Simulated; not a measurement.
# I6Si2, PBE: a self-consistent calculation at fixed positions

Program: an electronic-structure code (development build), plane waves with its own PAW datasets. The cell is strained, with displaced atoms. It was generated, and needn't be a real material.

## Input

Lengths are in Å, energies in eV and positions fractional. Keys for the starting density, mixing and convergence are left out.

```yaml
crystal:
  lattice:
    - [7.135138, 0.029019, 0.015713]
    - [-3.542437, 6.149265, -0.002936]
    - [-3.542956, 2.045953, 7.370239]
  atoms:
    - { symbol: I, position: [0.764324, 0.906505, 0.26631] }
    - { symbol: I, position: [0.084411, 0.578635, 0.262014] }
    - { symbol: I, position: [0.402855, 0.244191, 0.258907] }
    - { symbol: I, position: [0.252952, 0.102102, 0.740408] }
    - { symbol: I, position: [0.907846, 0.403202, 0.750658] }
    - { symbol: I, position: [0.597692, 0.761773, 0.747881] }
    - { symbol: Si, position: [0.050463, 0.943034, 0.162158] }
    - { symbol: Si, position: [0.946358, 0.054935, 0.838752] }
kpoints:
  mp_grid: { grid: [3, 3, 3], shift: [0.0, 0.5, 0.0] }
magnetization:
  spin_polarized: false
scf:
  occupations: { method: gaussian, width: 0.0801 }
  lower_state_search: "off"
hamiltonian:
  pseudopotentials: { kind: paw }
  xc: pbe
basis:
  ecutwfc: 420
```

## Result

- Free energy: -46351.7448 eV per cell, -5793.9681 eV per atom (its zero depends on the PAW datasets)
- Energy extrapolated to zero smearing: -46351.7448 eV per cell
- Valence electrons: 110
- k-points at the start of the run: 14
- Spin: not polarised

Electrons near each atom are the smooth valence density's integral over a sphere (radii in Å: I 1.40, Si 1.40). The spheres may overlap, only waves up to 11 Å⁻¹ are summed, and the values aren't ionic charges.

| Atom | Electrons |
|---|---|
| I 1 | 15.14 |
| I 2 | 15.11 |
| I 3 | 15.12 |
| I 4 | 15.11 |
| I 5 | 15.15 |
| I 6 | 15.14 |
| Si 7 | 3.54 |
| Si 8 | 3.60 |

Long-wave Fourier components of the smooth valence density, as its integral over the cell times exp(-iG·r), in electrons:

| h k l | d, Å | Re | Im |
|---|---|---|---|
| 0 0 1 | 7.376 | -1.27 | 0.09 |
| 1 0 0 | 5.975 | 7.24 | 0.61 |
| 0 1 0 | 5.935 | 5.83 | -2.07 |
| 1 -1 -1 | 5.924 | 5.78 | 1.11 |
| 1 0 -1 | 5.396 | 6.74 | 2.23 |
| 0 1 1 | 5.388 | 5.79 | 0.75 |
| 1 -1 0 | 5.385 | 7.76 | 0.72 |
| 1 0 1 | 4.136 | -2.00 | -1.33 |
| 0 1 -1 | 4.114 | -2.67 | -1.06 |
| 1 -1 -2 | 4.108 | -0.64 | 0.13 |
| 0 0 2 | 3.688 | -71.3 | 3.85 |
| 1 -1 1 | 3.598 | -2.35 | -0.79 |
| 0 1 2 | 3.598 | -2.00 | 1.01 |
| 1 0 -2 | 3.594 | 0.10 | -1.44 |

This state isn't known to be the ground state.
